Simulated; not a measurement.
# PuO2, r2SCAN +U with spin-orbit coupling: a self-consistent calculation at fixed positions

Program: an electronic-structure code (development build), plane waves with its own PAW datasets. The cell is a known structure type with other elements put in, at an estimated volume, with no exact symmetry. It was generated, and needn't be a real material.

## Input

Lengths are in Å, energies in eV and positions fractional. Keys for the starting density, mixing and convergence are left out.

```yaml
crystal:
  lattice:
    - [0.0, 2.73582266, 2.73582266]
    - [2.73582266, 0.0, 2.73582266]
    - [2.73582266, 2.73582266, 0.0]
  atoms:
    - { symbol: Pu, position: [0.986486033, 0.004128724, 0.023661999] }
    - { symbol: O, position: [0.241965453, 0.246663032, 0.252029017] }
    - { symbol: O, position: [0.75098147, 0.759531126, 0.741618164] }
kpoints:
  mp_grid: { grid: [6, 6, 6], shift: [0.0, 0.0, 0.0] }
magnetization:
  noncollinear: true
  spin_orbit: true
scf:
  occupations: { method: fermi_dirac }
hamiltonian:
  pseudopotentials: { kind: paw_fr }
  xc: r2scan
  hubbard:
    projectors: all-electron-ortho-atomic
    sites: [{ species: Pu, l: f, u_eff: 2.59 }]
basis:
  ecutwfc: 500
```

## Result

- Free energy: -16190.0007 eV per cell, -5396.6669 eV per atom (its zero depends on the PAW datasets)
- Energy extrapolated to zero smearing: -16190.0001 eV per cell
- Valence electrons: 28
- k-points at the start of the run: 112
- Spin: spinor wavefunctions, with every site's spin moment under 0.01 μB

Electrons near each atom are the smooth valence density's integral over a sphere (radii in Å: Pu 1.40, O 0.95). The spheres may overlap, only waves up to 11 Å⁻¹ are summed, and the values aren't ionic charges.

| Atom | Electrons |
|---|---|
| Pu 1 | 13.07 |
| O 2 | 5.75 |
| O 3 | 5.75 |

Eigenvalues of the Hubbard occupation matrices (spin and orbital together):

- Pu 1 5f: 0.05 0.05 0.05 0.05 0.06 0.06 0.06 0.06 0.18 0.18 0.99 0.99 0.99 0.99

Long-wave Fourier components of the smooth valence density, as the integral over the cell of the density times exp(-iG·r), in electrons:

| h k l | d, Å | Re | Im |
|---|---|---|---|
| 0 0 1 | 3.159 | 7.42 | -1.15 |
| 0 1 0 | 3.159 | 8.19 | -0.21 |
| 1 0 0 | 3.159 | 8.05 | 0.66 |
| 1 1 1 | 3.159 | 7.44 | -0.70 |
| 0 1 1 | 2.736 | -2.25 | -1.13 |
| 1 0 1 | 2.736 | -2.15 | -0.78 |
| 1 1 0 | 2.736 | -2.12 | 0.36 |
| 0 1 -1 | 1.935 | 8.89 | 0.15 |
| 1 0 -1 | 1.935 | 8.84 | 0.73 |
| 1 1 2 | 1.935 | 8.85 | -0.48 |
| 1 -1 0 | 1.935 | 8.88 | 0.58 |
| 1 2 1 | 1.935 | 8.88 | -0.34 |
| 2 1 1 | 1.935 | 8.93 | 0.25 |
| 0 1 2 | 1.650 | 1.81 | -0.56 |

A later search on this cell and these settings reached a state 888 meV per atom lower, so the state above isn't the ground state. An open f shell has many self-consistent states, and a run often ends in a higher one.
